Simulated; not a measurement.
# Cs4F7BO2Te2, PBEsol: a self-consistent calculation at fixed positions

Program: an electronic-structure code (development build), plane waves with its own PAW datasets. The cell is a crystal's, with a point defect. It was generated, and needn't be a real material.

## Input

Lengths are in Å, energies in eV and positions fractional. Keys for the starting density, mixing and convergence are left out.

```yaml
crystal:
  lattice:
    - [6.849018, 0.010149, -0.007479]
    - [3.413413, -7.452873, -0.008097]
    - [0.008011, -0.004268, -7.347927]
  atoms:
    - { symbol: Cs, position: [0.568981, 0.868278, 0.75435] }
    - { symbol: Cs, position: [0.427782, 0.139293, 0.257229] }
    - { symbol: F, position: [0.122157, 0.218336, 0.940709] }
    - { symbol: F, position: [0.870185, 0.78924, 0.463888] }
    - { symbol: F, position: [0.332373, 0.787434, 0.04146] }
    - { symbol: F, position: [0.668297, 0.207084, 0.555732] }
    - { symbol: B, position: [0.866263, 0.784771, 0.042423] }
    - { symbol: F, position: [0.100889, 0.243265, 0.558956] }
    - { symbol: F, position: [0.667041, 0.221722, 0.942039] }
    - { symbol: F, position: [0.339004, 0.787402, 0.452813] }
    - { symbol: Cs, position: [0.243179, 0.510692, 0.749916] }
    - { symbol: Cs, position: [0.765831, 0.484507, 0.263389] }
    - { symbol: O, position: [0.768205, 0.465062, 0.740941] }
    - { symbol: O, position: [0.213853, 0.563782, 0.251366] }
    - { symbol: Te, position: [0.891028, 0.232096, 0.752075] }
    - { symbol: Te, position: [0.113952, 0.787309, 0.246123] }
kpoints:
  mp_grid: { grid: [3, 3, 3], shift: [0.0, 0.0, 0.5] }
magnetization:
  spin_polarized: false
scf:
  occupations: { method: methfessel_paxton, width: 0.0121 }
  lower_state_search: "off"
hamiltonian:
  pseudopotentials: { kind: paw }
  xc: pbesol
basis:
  ecutwfc: 420
```

## Result

- Free energy: -43024.9535 eV per cell, -2689.0596 eV per atom (its zero depends on the PAW datasets)
- Energy extrapolated to zero smearing: -43024.9533 eV per cell
- Valence electrons: 132
- k-points at the start of the run: 14
- Spin: not polarised

Electrons near each atom are the smooth valence density's integral over a sphere (radii in Å: Cs 1.40, F 0.96, B 1.15, O 0.95, Te 1.40). The spheres may overlap, only waves up to 11 Å⁻¹ are summed, and the values aren't ionic charges.

| Atom | Electrons |
|---|---|
| Cs 1 | 6.70 |
| Cs 2 | 6.68 |
| F 3 | 6.68 |
| F 4 | 6.63 |
| F 5 | 6.66 |
| F 6 | 6.66 |
| B 7 | 2.26 |
| F 8 | 6.70 |
| F 9 | 6.67 |
| F 10 | 6.66 |
| Cs 11 | 6.68 |
| Cs 12 | 6.67 |
| O 13 | 5.76 |
| O 14 | 5.84 |
| Te 15 | 14.70 |
| Te 16 | 14.91 |

Long-wave Fourier components of the smooth valence density, as its integral over the cell times exp(-iG·r), in electrons:

| h k l | d, Å | Re | Im |
|---|---|---|---|
| 0 1 0 | 7.458 | -0.98 | -3.91 |
| 0 0 1 | 7.348 | -4.78 | 3.80 |
| 1 0 0 | 6.231 | 14.4 | -2.10 |
| 1 1 0 | 6.217 | 17.2 | -5.36 |
| 0 1 1 | 5.237 | 33.3 | -4.83 |
| 0 1 -1 | 5.231 | -33.0 | -1.98 |
| 1 0 1 | 4.756 | -25.8 | -3.59 |
| 1 1 1 | 4.752 | 23.1 | -5.59 |
| 1 0 -1 | 4.749 | 19.8 | -5.54 |
| 1 1 -1 | 4.740 | -16.7 | -1.17 |
| 1 -1 0 | 4.029 | -27.5 | 3.17 |
| 1 2 0 | 4.018 | -17.2 | 4.47 |
| 0 2 0 | 3.729 | -44.5 | 2.39 |
| 0 0 2 | 3.674 | -13.0 | 2.88 |

This state isn't known to be the ground state.
